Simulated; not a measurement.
# SiO3Zr, r2SCAN: a self-consistent calculation at fixed positions

Program: an electronic-structure code (development build), plane waves with its own PAW datasets. The cell is a known structure type with other elements put in, at an estimated volume. It was generated, and needn't be a real material.

## Input

Lengths are in Å, energies in eV and positions fractional. Keys for the starting density, mixing and convergence are left out.

```yaml
crystal:
  lattice:
    - [2.703035, 2.706248, 0.0]
    - [2.703035, -2.706248, 0.0]
    - [0.0, 0.0, -3.794346]
  atoms:
    - { symbol: Si, position: [0.0, 0.0, 0.0] }
    - { symbol: O, position: [0.482, 0.038, 0.5] }
    - { symbol: O, position: [0.962, 0.518, 0.5] }
    - { symbol: O, position: [0.48, 0.52, 0.0] }
    - { symbol: Zr, position: [0.469, 0.531, 0.5] }
kpoints:
  mp_grid: { grid: [5, 5, 5], shift: [0.0, 0.0, 0.5] }
magnetization:
  spin_polarized: false
scf:
  occupations: { method: cold, width: 0.053 }
  lower_state_search: "off"
hamiltonian:
  pseudopotentials: { kind: paw }
  xc: r2scan
basis:
  ecutwfc: 500
```

## Result

- Free energy: -6539.4608 eV per cell, -1307.8922 eV per atom (its zero depends on the PAW datasets)
- Energy extrapolated to zero smearing: -6539.4608 eV per cell
- Valence electrons: 34
- k-points at the start of the run: 27
- Spin: not polarised

Electrons near each atom are the smooth valence density's integral over a sphere (radii in Å: Si 1.40, O 0.95, Zr 1.40). The spheres may overlap, only waves up to 11 Å⁻¹ are summed, and the values aren't ionic charges.

| Atom | Electrons |
|---|---|
| Si 1 | 2.47 |
| O 2 | 5.90 |
| O 3 | 5.90 |
| O 4 | 5.92 |
| Zr 5 | 11.90 |

Long-wave Fourier components of the smooth valence density, as its integral over the cell times exp(-iG·r), in electrons:

| h k l | d, Å | Re | Im |
|---|---|---|---|
| 0 1 0 | 3.825 | -11.0 | 1.45 |
| 1 0 0 | 3.825 | -11.0 | -1.45 |
| 0 0 1 | 3.794 | -11.0 | 0.00 |
| 1 -1 0 | 2.706 | 1.63 | 0.15 |
| 1 1 0 | 2.703 | 1.71 | 0.00 |
| 0 1 1 | 2.694 | 1.64 | 0.03 |
| 0 1 -1 | 2.694 | 1.64 | 0.03 |
| 1 0 1 | 2.694 | 1.64 | -0.03 |
| 1 0 -1 | 2.694 | 1.64 | -0.03 |
| 1 -1 1 | 2.203 | 6.55 | 1.82 |
| 1 -1 -1 | 2.203 | 6.55 | 1.82 |
| 1 1 1 | 2.201 | 6.74 | 0.00 |
| 1 1 -1 | 2.201 | 6.74 | 0.00 |
| 0 2 0 | 1.913 | 11.0 | -3.86 |

This state isn't known to be the ground state.
